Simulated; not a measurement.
# Ge6Ta3, PBE: a self-consistent calculation at fixed positions

Program: an electronic-structure code (development build), plane waves with its own PAW datasets. The cell is strained, with displaced atoms. It was generated, and needn't be a real material.

## Input

Lengths are in Å, energies in eV and positions fractional. Keys for the starting density, mixing and convergence are left out.

```yaml
crystal:
  lattice:
    - [2.532971, 4.415009, -0.067238]
    - [-2.461073, 4.373498, -0.046376]
    - [-0.028433, -0.0894, 6.816163]
  atoms:
    - { symbol: Ge, position: [0.16194, 0.17082, 0.511714] }
    - { symbol: Ge, position: [0.838983, 0.30449, 0.88893] }
    - { symbol: Ge, position: [0.656869, 0.177761, 0.213675] }
    - { symbol: Ge, position: [0.842775, 0.828082, 0.494031] }
    - { symbol: Ge, position: [0.190585, 0.652485, 0.816294] }
    - { symbol: Ge, position: [0.322115, 0.797804, 0.128867] }
    - { symbol: Ta, position: [0.518916, 0.519981, 0.476245] }
    - { symbol: Ta, position: [0.463324, 0.035788, 0.844681] }
    - { symbol: Ta, position: [0.035166, 0.490864, 0.16421] }
kpoints:
  mp_grid: { grid: [4, 4, 3], shift: [0.5, 0.0, 0.0] }
magnetization:
  spin_polarized: false
scf:
  occupations: { method: fermi_dirac }
  lower_state_search: "off"
hamiltonian:
  pseudopotentials: { kind: paw }
  xc: pbe
basis:
  ecutwfc: 420
```

## Result

- Free energy: -55566.2741 eV per cell, -6174.0305 eV per atom (its zero depends on the PAW datasets)
- Energy extrapolated to zero smearing: -55566.2108 eV per cell
- Valence electrons: 123
- k-points at the start of the run: 24
- Spin: not polarised

Electrons near each atom are the smooth valence density's integral over a sphere (radii in Å: Ge 1.40, Ta 1.40). The spheres may overlap, only waves up to 11 Å⁻¹ are summed, and the values aren't ionic charges.

| Atom | Electrons |
|---|---|
| Ge 1 | 13.09 |
| Ge 2 | 13.14 |
| Ge 3 | 13.45 |
| Ge 4 | 13.16 |
| Ge 5 | 13.23 |
| Ge 6 | 13.28 |
| Ta 7 | 11.32 |
| Ta 8 | 11.23 |
| Ta 9 | 11.32 |

Long-wave Fourier components of the smooth valence density, as its integral over the cell times exp(-iG·r), in electrons:

| h k l | d, Å | Re | Im |
|---|---|---|---|
| 0 0 1 | 6.814 | 2.10 | -3.37 |
| 1 1 0 | 4.393 | 7.12 | 1.94 |
| 1 0 0 | 4.372 | 2.15 | -4.96 |
| 0 1 0 | 4.311 | -0.43 | -2.18 |
| 1 1 -1 | 3.736 | 5.18 | -0.80 |
| 1 0 -1 | 3.713 | -8.76 | -9.04 |
| 0 1 -1 | 3.653 | -2.78 | -1.60 |
| 1 1 1 | 3.649 | 11.0 | -5.82 |
| 1 0 1 | 3.647 | 3.59 | 0.12 |
| 0 1 1 | 3.634 | -5.16 | -1.65 |
| 0 0 2 | 3.407 | 6.44 | 4.84 |
| 1 1 -2 | 2.727 | -3.70 | -17.1 |
| 1 0 -2 | 2.714 | 15.0 | 1.12 |
| 0 1 -2 | 2.681 | -3.82 | 5.01 |

This state isn't known to be the ground state.
